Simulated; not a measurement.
# RbH, PBE: a self-consistent calculation at fixed positions

Program: an electronic-structure code (development build), plane waves with its own PAW datasets. The cell is a known structure type with other elements put in, then strained and with its atoms displaced. It was generated, and needn't be a real material.

## Input

Lengths are in Å, energies in eV and positions fractional. Keys for the starting density, mixing and convergence are left out.

```yaml
crystal:
  lattice:
    - [-0.042394, 3.223173, 3.259277]
    - [3.057465, -0.010585, 3.227468]
    - [3.0097, 3.143599, 0.037181]
  atoms:
    - { symbol: Rb, position: [0.948384, 0.056457, 0.991547] }
    - { symbol: H, position: [0.506591, 0.493549, 0.455431] }
kpoints:
  mp_grid: { grid: [5, 5, 5], shift: [0.0, 0.5, 0.5] }
magnetization:
  spin_polarized: false
scf:
  occupations: { method: fermi_dirac }
  lower_state_search: "off"
hamiltonian:
  pseudopotentials: { kind: paw }
  xc: pbe
basis:
  ecutwfc: 420
```

## Result

- Free energy: -3283.4797 eV per cell, -1641.7399 eV per atom (its zero depends on the PAW datasets)
- Energy extrapolated to zero smearing: -3283.4797 eV per cell
- Valence electrons: 10
- k-points at the start of the run: 63
- Spin: not polarised

Electrons near each atom are the smooth valence density's integral over a sphere (radii in Å: Rb 1.40, H 0.66). The spheres may overlap, only waves up to 11 Å⁻¹ are summed, and the values aren't ionic charges.

| Atom | Electrons |
|---|---|
| Rb 1 | 7.44 |
| H 2 | 0.58 |

Long-wave Fourier components of the smooth valence density, as its integral over the cell times exp(-iG·r), in electrons:

| h k l | d, Å | Re | Im |
|---|---|---|---|
| 1 0 0 | 3.700 | 3.96 | 1.70 |
| 0 1 0 | 3.653 | 3.86 | -1.83 |
| 1 1 1 | 3.632 | 4.20 | -0.15 |
| 0 0 1 | 3.578 | 4.13 | 0.01 |
| 1 1 0 | 3.224 | 5.48 | -0.14 |
| 1 0 1 | 3.187 | 5.07 | 1.87 |
| 0 1 1 | 3.054 | 4.92 | -1.00 |
| 2 1 1 | 2.292 | 3.01 | 1.02 |
| 0 1 -1 | 2.243 | 2.81 | -1.12 |
| 1 -1 0 | 2.238 | 2.47 | 1.52 |
| 1 2 1 | 2.220 | 2.80 | -0.63 |
| 1 0 -1 | 2.215 | 2.83 | 0.48 |
| 1 1 2 | 2.174 | 2.74 | 0.44 |
| 2 1 0 | 1.948 | 1.24 | 0.50 |

This state isn't known to be the ground state.
